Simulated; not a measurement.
# S4Si4Cl2, a composed functional: a self-consistent calculation at fixed positions

Program: an electronic-structure code (development build), plane waves with its own PAW datasets. The cell is a known structure type with other elements put in, then strained and with its atoms displaced. It was generated, and needn't be a real material.

## Input

Lengths are in Å, energies in eV and positions fractional. Keys for the starting density, mixing and convergence are left out.

```yaml
crystal:
  lattice:
    - [4.403836, 0.011697, -0.008252]
    - [0.011697, 4.388089, -0.023675]
    - [-0.019358, -0.055539, 10.314996]
  atoms:
    - { symbol: S, position: [0.034958, 0.959429, 0.974695] }
    - { symbol: S, position: [0.501243, 0.524631, 0.047355] }
    - { symbol: Si, position: [0.042366, 0.996381, 0.497933] }
    - { symbol: Si, position: [0.471797, 0.534923, 0.500836] }
    - { symbol: S, position: [0.01637, 0.512383, 0.361832] }
    - { symbol: S, position: [0.480514, 0.98532, 0.611285] }
    - { symbol: Si, position: [0.009002, 0.57331, 0.146966] }
    - { symbol: Si, position: [0.460737, 0.99874, 0.882075] }
    - { symbol: Cl, position: [0.984309, 0.470501, 0.7435] }
    - { symbol: Cl, position: [0.577994, 0.953654, 0.24153] }
kpoints:
  mp_grid: { grid: [4, 4, 2], shift: [0.0, 0.0, 0.0] }
magnetization:
  spin_polarized: false
scf:
  occupations: { method: fermi_dirac }
  lower_state_search: "off"
hamiltonian:
  pseudopotentials: { kind: paw }
  xc: { exchange: { rpbe: 0.61, rpw86: 0.39 }, correlation: pbesol }
basis:
  ecutwfc: 420
```

## Result

- Free energy: -8406.9366 eV per cell, -840.6937 eV per atom (its zero depends on the PAW datasets)
- Energy extrapolated to zero smearing: -8406.8823 eV per cell
- Valence electrons: 54
- k-points at the start of the run: 20
- Spin: not polarised

Electrons near each atom are the smooth valence density's integral over a sphere (radii in Å: S 1.32, Si 1.40, Cl 1.28). The spheres may overlap, only waves up to 11 Å⁻¹ are summed, and the values aren't ionic charges.

| Atom | Electrons |
|---|---|
| S 1 | 5.41 |
| S 2 | 5.24 |
| Si 3 | 3.07 |
| Si 4 | 3.07 |
| S 5 | 5.37 |
| S 6 | 5.40 |
| Si 7 | 3.16 |
| Si 8 | 3.05 |
| Cl 9 | 6.14 |
| Cl 10 | 6.20 |

Long-wave Fourier components of the smooth valence density, as its integral over the cell times exp(-iG·r), in electrons:

| h k l | d, Å | Re | Im |
|---|---|---|---|
| 0 0 1 | 10.315 | 0.78 | -1.82 |
| 0 0 2 | 5.157 | 1.39 | -2.00 |
| 1 0 0 | 4.404 | 0.48 | -0.32 |
| 0 1 0 | 4.388 | 0.12 | 4.23 |
| 1 0 -1 | 4.056 | -2.23 | -2.60 |
| 0 1 -1 | 4.053 | -2.52 | 1.20 |
| 1 0 1 | 4.045 | 2.06 | 3.22 |
| 0 1 1 | 4.022 | 3.25 | 1.22 |
| 0 0 3 | 3.438 | 4.14 | 0.56 |
| 0 1 -2 | 3.360 | 1.35 | 1.90 |
| 1 0 -2 | 3.355 | -2.26 | -9.83 |
| 1 0 2 | 3.343 | -1.09 | 2.75 |
| 0 1 2 | 3.324 | 2.62 | -0.20 |
| 1 1 0 | 3.116 | -6.90 | -0.81 |

This state isn't known to be the ground state.
